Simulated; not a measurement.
# Ti4O6, r2SCAN +U: a self-consistent calculation at fixed positions

Program: an electronic-structure code (development build), plane waves with its own PAW datasets. The cell is strained, with displaced atoms. It was generated, and needn't be a real material.

## Input

Lengths are in Å, energies in eV and positions fractional. Keys for the starting density, mixing and convergence are left out.

```yaml
crystal:
  lattice:
    - [5.35112875, 0.06247367, 0.00094196]
    - [2.98003247, 4.39278465, -0.00491345]
    - [2.94696943, 1.57047856, 4.12154627]
  atoms:
    - { symbol: Ti, position: [0.11194435, 0.07599068, 0.11334382], spin: 1.0 }
    - { symbol: Ti, position: [0.39994499, 0.38639432, 0.40634001], spin: -1.0 }
    - { symbol: Ti, position: [0.91163678, 0.8801546, 0.89836871], spin: 1.0 }
    - { symbol: Ti, position: [0.60955128, 0.59644566, 0.61330939], spin: -1.0 }
    - { symbol: O, position: [0.68980459, 0.82099303, 0.25539065] }
    - { symbol: O, position: [0.27764815, 0.69277984, 0.78048307] }
    - { symbol: O, position: [0.79264763, 0.22262409, 0.70759478] }
    - { symbol: O, position: [0.3005071, 0.20217863, 0.75722995] }
    - { symbol: O, position: [0.72386425, 0.30929885, 0.198994] }
    - { symbol: O, position: [0.21002716, 0.74036847, 0.33107659] }
kpoints:
  mp_grid: { grid: [5, 5, 5], shift: [0.5, 0.5, 0.5] }
magnetization:
  spin_polarized: true
scf:
  occupations: { method: fermi_dirac }
hamiltonian:
  pseudopotentials: { kind: paw }
  xc: r2scan
  hubbard:
    projectors: all-electron-ortho-atomic
    sites: [{ species: Ti, l: d, u_eff: 3.99 }]
basis:
  ecutwfc: 500
```

## Result

- Free energy: -13387.6158 eV per cell, -1338.7616 eV per atom (its zero depends on the PAW datasets)
- Energy extrapolated to zero smearing: -13387.6155 eV per cell
- Valence electrons: 84
- k-points at the start of the run: 63
- Spin: collinear
- Total spin moment of the cell: about 0.0 μB

Electrons near each atom are the smooth valence density's integral over a sphere (radii in Å: Ti 1.40, O 0.95). The spheres may overlap, only waves up to 11 Å⁻¹ are summed, and the values aren't ionic charges. The spin moments are the program's own, from other spheres that don't overlap.

| Atom | Electrons | Spin moment, μB |
|---|---|---|
| Ti 1 | 15.66 | -0.21 |
| Ti 2 | 17.12 | 0.17 |
| Ti 3 | 16.15 | 0.20 |
| Ti 4 | 16.41 | -0.18 |
| O 5 | 6.43 | 0.01 |
| O 6 | 6.82 | 0.01 |
| O 7 | 6.61 | 0.00 |
| O 8 | 6.61 | 0.00 |
| O 9 | 6.62 | 0.00 |
| O 10 | 6.73 | -0.01 |

Long-wave Fourier components of the smooth valence density, as its integral over the cell times exp(-iG·r), in electrons:

| h k l | d, Å | Re | Im |
|---|---|---|---|
| 1 1 1 | 4.477 | -0.21 | -0.38 |
| 0 0 1 | 4.123 | -1.50 | 0.98 |
| 1 0 0 | 4.109 | -2.38 | -0.74 |
| 0 1 0 | 4.085 | 0.98 | 1.02 |
| 1 1 0 | 3.671 | 19.1 | 1.85 |
| 1 0 1 | 3.621 | 17.3 | 0.89 |
| 0 1 1 | 3.594 | 17.3 | -1.19 |
| 2 1 1 | 2.665 | -30.7 | 2.29 |
| 1 1 2 | 2.642 | -29.2 | 0.24 |
| 1 2 1 | 2.641 | -29.7 | -0.26 |
| 1 0 -1 | 2.501 | 16.4 | 0.69 |
| 0 1 -1 | 2.499 | 16.9 | 1.63 |
| 1 -1 0 | 2.468 | 16.6 | -2.14 |
| 2 2 1 | 2.298 | -1.22 | -1.18 |

This state isn't known to be the ground state.
